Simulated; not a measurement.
# O2K2Cr, PBE: a self-consistent calculation at fixed positions

Program: an electronic-structure code (development build), plane waves with its own PAW datasets. The cell is a known structure type with other elements put in, at an estimated volume. It was generated, and needn't be a real material.

## Input

Lengths are in Å, energies in eV and positions fractional. Keys for the starting density, mixing and convergence are left out.

```yaml
crystal:
  lattice:
    - [0.0, 3.861402, 0.0]
    - [3.861402, 0.0, 0.0]
    - [1.930701, 1.930701, -6.633571]
  atoms:
    - { symbol: O, position: [0.138, 0.138, 0.724] }
    - { symbol: O, position: [0.862, 0.862, 0.276] }
    - { symbol: K, position: [0.338, 0.338, 0.324] }
    - { symbol: K, position: [0.662, 0.662, 0.676] }
    - { symbol: Cr, position: [0.0, 0.0, 0.0] }
kpoints:
  mp_grid: { grid: [5, 5, 3], shift: [0.0, 0.0, 0.5] }
magnetization:
  spin_polarized: false
scf:
  occupations: { method: fermi_dirac }
  lower_state_search: "off"
hamiltonian:
  pseudopotentials: { kind: paw }
  xc: pbe
basis:
  ecutwfc: 420
```

## Result

- Free energy: -7588.4907 eV per cell, -1517.6981 eV per atom (its zero depends on the PAW datasets)
- Energy extrapolated to zero smearing: -7588.4229 eV per cell
- Valence electrons: 44
- k-points at the start of the run: 24
- Spin: not polarised

Electrons near each atom are the smooth valence density's integral over a sphere (radii in Å: O 0.95, K 1.40, Cr 1.40). The spheres may overlap, only waves up to 11 Å⁻¹ are summed, and the values aren't ionic charges.

| Atom | Electrons |
|---|---|
| O 1 | 5.60 |
| O 2 | 5.60 |
| K 3 | 7.90 |
| K 4 | 7.90 |
| Cr 5 | 13.69 |

Long-wave Fourier components of the smooth valence density, as its integral over the cell times exp(-iG·r), in electrons:

| h k l | d, Å | Re | Im |
|---|---|---|---|
| 0 0 1 | 6.634 | 3.92 | 0.00 |
| 0 1 0 | 3.708 | 10.7 | 0.00 |
| 0 1 1 | 3.708 | 10.7 | 0.00 |
| 1 0 0 | 3.708 | 10.7 | 0.00 |
| 1 0 1 | 3.708 | 10.7 | 0.00 |
| 0 0 2 | 3.317 | -5.80 | 0.00 |
| 0 1 2 | 2.909 | 11.3 | 0.00 |
| 0 1 -1 | 2.909 | 11.3 | 0.00 |
| 1 0 2 | 2.909 | 11.3 | 0.00 |
| 1 0 -1 | 2.909 | 11.3 | 0.00 |
| 1 1 1 | 2.730 | 26.3 | 0.00 |
| 1 -1 0 | 2.730 | 26.3 | 0.00 |
| 1 1 0 | 2.525 | 3.00 | 0.00 |
| 1 1 2 | 2.525 | 3.00 | 0.00 |

This state isn't known to be the ground state.
